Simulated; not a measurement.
# Mg4Bi4Zn2, PBE: a self-consistent calculation at fixed positions

Program: an electronic-structure code (development build), plane waves with its own PAW datasets. The cell is a known structure type with other elements put in, then strained and with its atoms displaced. It was generated, and needn't be a real material.

## Input

Lengths are in Å, energies in eV and positions fractional. Keys for the starting density, mixing and convergence are left out.

```yaml
crystal:
  lattice:
    - [0.103144, 0.034479, 6.331921]
    - [6.206655, -3.256246, 3.252471]
    - [6.052423, 3.155721, -3.044043]
  atoms:
    - { symbol: Mg, position: [0.277513, 0.079926, 0.673113] }
    - { symbol: Mg, position: [0.662239, 0.886464, 0.329312] }
    - { symbol: Mg, position: [0.181645, 0.681949, 0.06497] }
    - { symbol: Mg, position: [0.752794, 0.336273, 0.896017] }
    - { symbol: Bi, position: [0.278156, 0.882579, 0.421617] }
    - { symbol: Bi, position: [0.710002, 0.127397, 0.590331] }
    - { symbol: Bi, position: [0.167132, 0.442061, 0.80653] }
    - { symbol: Bi, position: [0.82853, 0.611103, 0.157654] }
    - { symbol: Zn, position: [0.249846, 0.479614, 0.486325] }
    - { symbol: Zn, position: [0.745451, 0.506597, 0.50969] }
kpoints:
  mp_grid: { grid: [4, 3, 3], shift: [0.5, 0.5, 0.5] }
magnetization:
  spin_polarized: false
scf:
  occupations: { method: fermi_dirac }
  lower_state_search: "off"
hamiltonian:
  pseudopotentials: { kind: paw }
  xc: pbe
basis:
  ecutwfc: 420
```

## Result

- Free energy: -63917.4349 eV per cell, -6391.7435 eV per atom (its zero depends on the PAW datasets)
- Energy extrapolated to zero smearing: -63917.3786 eV per cell
- Valence electrons: 124
- k-points at the start of the run: 18
- Spin: not polarised

Electrons near each atom are the smooth valence density's integral over a sphere (radii in Å: Mg 1.40, Bi 1.40, Zn 1.40). The spheres may overlap, only waves up to 11 Å⁻¹ are summed, and the values aren't ionic charges.

| Atom | Electrons |
|---|---|
| Mg 1 | 8.86 |
| Mg 2 | 8.98 |
| Mg 3 | 8.84 |
| Mg 4 | 8.75 |
| Bi 5 | 12.99 |
| Bi 6 | 12.99 |
| Bi 7 | 13.09 |
| Bi 8 | 13.14 |
| Zn 9 | 11.78 |
| Zn 10 | 11.56 |

Long-wave Fourier components of the smooth valence density, as its integral over the cell times exp(-iG·r), in electrons:

| h k l | d, Å | Re | Im |
|---|---|---|---|
| 0 1 1 | 6.126 | 19.1 | 1.81 |
| 0 1 0 | 5.743 | -18.3 | 4.07 |
| 1 1 0 | 5.701 | -10.2 | 0.99 |
| 0 0 1 | 5.666 | -24.7 | 3.66 |
| 1 0 -1 | 5.548 | 5.36 | 1.34 |
| 1 0 0 | 4.542 | 3.64 | -0.36 |
| 1 1 -1 | 4.490 | 4.41 | -0.77 |
| 1 2 0 | 3.684 | 11.6 | -13.6 |
| 1 1 1 | 3.670 | -2.96 | 9.36 |
| 1 -1 -1 | 3.627 | 3.61 | -0.11 |
| 1 0 -2 | 3.563 | -9.90 | 4.38 |
| 1 2 1 | 3.485 | -16.1 | -0.34 |
| 0 2 1 | 3.476 | -22.6 | 1.55 |
| 0 1 2 | 3.425 | -11.3 | 0.59 |

This state isn't known to be the ground state.
